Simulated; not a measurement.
# Rh2P, PBE: a self-consistent calculation at fixed positions

Program: an electronic-structure code (development build), plane waves with its own PAW datasets. The cell matches entry 1011344 of the Crystallography Open Database, at 0.978 times its volume per atom.

## Input

Lengths are in Å, energies in eV and positions fractional. Keys for the starting density, mixing and convergence are left out.

```yaml
crystal:
  lattice:
    - [0.0, 2.731739, 2.731739]
    - [2.731739, 0.0, 2.731739]
    - [2.731739, 2.731739, 0.0]
  atoms:
    - { symbol: Rh, position: [0.25, 0.25, 0.25] }
    - { symbol: Rh, position: [0.75, 0.75, 0.75] }
    - { symbol: P, position: [0.0, 0.0, 0.0] }
kpoints:
  mp_grid: { grid: [6, 6, 6], shift: [0.0, 0.0, 0.0] }
magnetization:
  spin_polarized: false
scf:
  occupations: { method: fermi_dirac }
  lower_state_search: "off"
hamiltonian:
  pseudopotentials: { kind: paw }
  xc: pbe
basis:
  ecutwfc: 420
```

## Result

- Free energy: -13563.7099 eV per cell, -4521.2366 eV per atom (its zero depends on the PAW datasets)
- Energy extrapolated to zero smearing: -13563.6929 eV per cell
- Valence electrons: 39
- k-points at the start of the run: 16
- Spin: not polarised

Electrons near each atom are the smooth valence density's integral over a sphere (radii in Å: Rh 1.40, P 1.39). The spheres may overlap, only waves up to 11 Å⁻¹ are summed, and the values aren't ionic charges.

| Atom | Electrons |
|---|---|
| Rh 1 | 16.71 |
| Rh 2 | 16.71 |
| P 3 | 5.61 |

Long-wave Fourier components of the smooth valence density, as its integral over the cell times exp(-iG·r), in electrons:

| h k l | d, Å | Re | Im |
|---|---|---|---|
| 0 0 1 | 3.154 | 1.92 | 0.00 |
| 0 1 0 | 3.154 | 1.92 | 0.00 |
| 1 0 0 | 3.154 | 1.92 | 0.00 |
| 1 1 1 | 3.154 | 1.92 | 0.00 |
| 0 1 1 | 2.732 | -18.3 | 0.00 |
| 1 0 1 | 2.732 | -18.3 | 0.00 |
| 1 1 0 | 2.732 | -18.3 | 0.00 |
| 0 1 -1 | 1.932 | 12.8 | 0.00 |
| 1 0 -1 | 1.932 | 12.8 | 0.00 |
| 1 1 2 | 1.932 | 12.8 | 0.00 |
| 1 2 1 | 1.932 | 12.8 | 0.00 |
| 1 -1 0 | 1.932 | 12.8 | 0.00 |
| 2 1 1 | 1.932 | 12.8 | 0.00 |
| 0 1 2 | 1.647 | -0.18 | 0.00 |

This state isn't known to be the ground state.
